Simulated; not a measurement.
# CrS2Li, HSE06: a self-consistent calculation at fixed positions

Program: an electronic-structure code (development build), plane waves with its own PAW datasets. The cell is strained, with displaced atoms. It was generated, and needn't be a real material.

## Input

Lengths are in Å, energies in eV and positions fractional. Keys for the starting density, mixing and convergence are left out.

```yaml
crystal:
  lattice:
    - [1.685938, 2.924769, 0.003586]
    - [-1.688147, 2.926045, 0.014912]
    - [-0.019728, 0.018603, 5.884745]
  atoms:
    - { symbol: Cr, position: [0.967776, 0.023579, 0.016182], spin: 3.0 }
    - { symbol: S, position: [0.346065, 0.309111, 0.210919] }
    - { symbol: S, position: [0.666531, 0.676552, 0.765973] }
    - { symbol: Li, position: [0.019558, 0.01389, 0.50025] }
kpoints:
  mp_grid: { grid: [6, 6, 3], shift: [0, 0, 0] }
magnetization:
  spin_polarized: true
scf:
  occupations: { method: fermi_dirac, width: 0.1348 }
hamiltonian:
  pseudopotentials: { kind: paw }
  xc: hse06
basis:
  ecutwfc: 420
```

## Result

- Free energy: -5391.0584 eV per cell, -1347.7646 eV per atom (its zero depends on the PAW datasets)
- Energy extrapolated to zero smearing: -5391.0583 eV per cell
- Valence electrons: 29
- k-points at the start of the run: 56
- Spin: collinear
- Total spin moment of the cell: about 3.0 μB

Electrons near each atom are the smooth valence density's integral over a sphere (radii in Å: Cr 1.40, S 1.32, Li 1.40). The spheres may overlap, only waves up to 11 Å⁻¹ are summed, and the values aren't ionic charges. The spin moments are the program's own, from other spheres that don't overlap.

| Atom | Electrons | Spin moment, μB |
|---|---|---|
| Cr 1 | 13.73 | 2.58 |
| S 2 | 5.70 | -0.03 |
| S 3 | 5.50 | -0.04 |
| Li 4 | 2.90 | 0.00 |

Long-wave Fourier components of the smooth valence density, as the integral over the cell of the density times exp(-iG·r), in electrons:

| h k l | d, Å | Re | Im |
|---|---|---|---|
| 0 0 1 | 5.885 | 11.4 | -1.07 |
| 0 0 2 | 2.942 | 6.04 | -2.60 |
| 1 1 0 | 2.925 | 8.11 | 0.11 |
| 0 1 0 | 2.924 | 8.85 | -1.64 |
| 1 0 0 | 2.922 | 8.07 | 1.71 |
| 0 1 1 | 2.628 | 2.54 | -2.45 |
| 1 1 1 | 2.626 | 9.76 | 0.21 |
| 1 0 -1 | 2.620 | 9.37 | 2.42 |
| 1 0 1 | 2.614 | 2.97 | 0.97 |
| 1 1 -1 | 2.613 | 2.98 | 1.94 |
| 0 1 -1 | 2.609 | 10.1 | -0.34 |
| 0 1 2 | 2.083 | 8.06 | -2.51 |
| 1 1 2 | 2.081 | 9.81 | -1.15 |
| 1 0 -2 | 2.076 | 9.28 | 2.29 |

This state isn't known to be the ground state. A hybrid can settle in a wrong state on a partly filled d or f shell, so these values are doubtful.
